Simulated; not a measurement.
# Cs2Cl6Pb, r2SCAN: a self-consistent calculation at fixed positions

Program: an electronic-structure code (development build), plane waves with its own PAW datasets. The cell is a known structure type with other elements put in, then strained and with its atoms displaced. It was generated, and needn't be a real material.

## Input

Lengths are in Å, energies in eV and positions fractional. Keys for the starting density, mixing and convergence are left out.

```yaml
crystal:
  lattice:
    - [0.001764, 5.102732, 5.055795]
    - [5.070274, 0.019213, 5.038346]
    - [5.098828, 5.113837, -0.009341]
  atoms:
    - { symbol: Cs, position: [0.238285, 0.249208, 0.25903] }
    - { symbol: Cs, position: [0.757914, 0.75437, 0.731839] }
    - { symbol: Cl, position: [0.754066, 0.23444, 0.24079] }
    - { symbol: Cl, position: [0.239306, 0.772241, 0.24008] }
    - { symbol: Cl, position: [0.248855, 0.763401, 0.76105] }
    - { symbol: Cl, position: [0.754631, 0.238762, 0.764692] }
    - { symbol: Cl, position: [0.235059, 0.258467, 0.753002] }
    - { symbol: Cl, position: [0.765638, 0.759536, 0.231979] }
    - { symbol: Pb, position: [0.989991, 0.001325, 0.003337] }
kpoints:
  mp_grid: { grid: [3, 3, 3], shift: [0.0, 0.5, 0.0] }
magnetization:
  spin_polarized: false
scf:
  occupations: { method: fermi_dirac }
  lower_state_search: "off"
hamiltonian:
  pseudopotentials: { kind: paw }
  xc: r2scan
basis:
  ecutwfc: 500
```

## Result

- Free energy: -29807.6898 eV per cell, -3311.9655 eV per atom (its zero depends on the PAW datasets)
- Energy extrapolated to zero smearing: -29807.6898 eV per cell
- Valence electrons: 74
- k-points at the start of the run: 14
- Spin: not polarised

Electrons near each atom are the smooth valence density's integral over a sphere (radii in Å: Cs 1.40, Cl 1.28, Pb 1.40). The spheres may overlap, only waves up to 11 Å⁻¹ are summed, and the values aren't ionic charges.

| Atom | Electrons |
|---|---|
| Cs 1 | 6.69 |
| Cs 2 | 6.69 |
| Cl 3 | 6.28 |
| Cl 4 | 6.25 |
| Cl 5 | 6.25 |
| Cl 6 | 6.27 |
| Cl 7 | 6.23 |
| Cl 8 | 6.29 |
| Pb 9 | 12.19 |

Long-wave Fourier components of the smooth valence density, as the integral over the cell of the density times exp(-iG·r), in electrons:

| h k l | d, Å | Re | Im |
|---|---|---|---|
| 0 0 1 | 5.882 | 12.7 | -0.21 |
| 1 1 1 | 5.868 | 13.7 | 0.30 |
| 1 0 0 | 5.865 | 14.0 | 0.66 |
| 0 1 0 | 5.838 | 13.9 | -0.15 |
| 1 0 1 | 5.099 | 10.1 | 0.26 |
| 0 1 1 | 5.083 | 10.2 | -1.19 |
| 1 1 0 | 5.052 | 10.1 | 1.03 |
| 1 1 2 | 3.611 | 8.20 | 1.41 |
| 1 0 -1 | 3.593 | 8.00 | 1.35 |
| 2 1 1 | 3.591 | 7.93 | 1.25 |
| 1 -1 0 | 3.589 | 8.06 | 0.96 |
| 0 1 -1 | 3.586 | 8.11 | 0.97 |
| 1 2 1 | 3.574 | 8.14 | 0.41 |
| 1 0 2 | 3.076 | 7.84 | 0.23 |

This state isn't known to be the ground state.
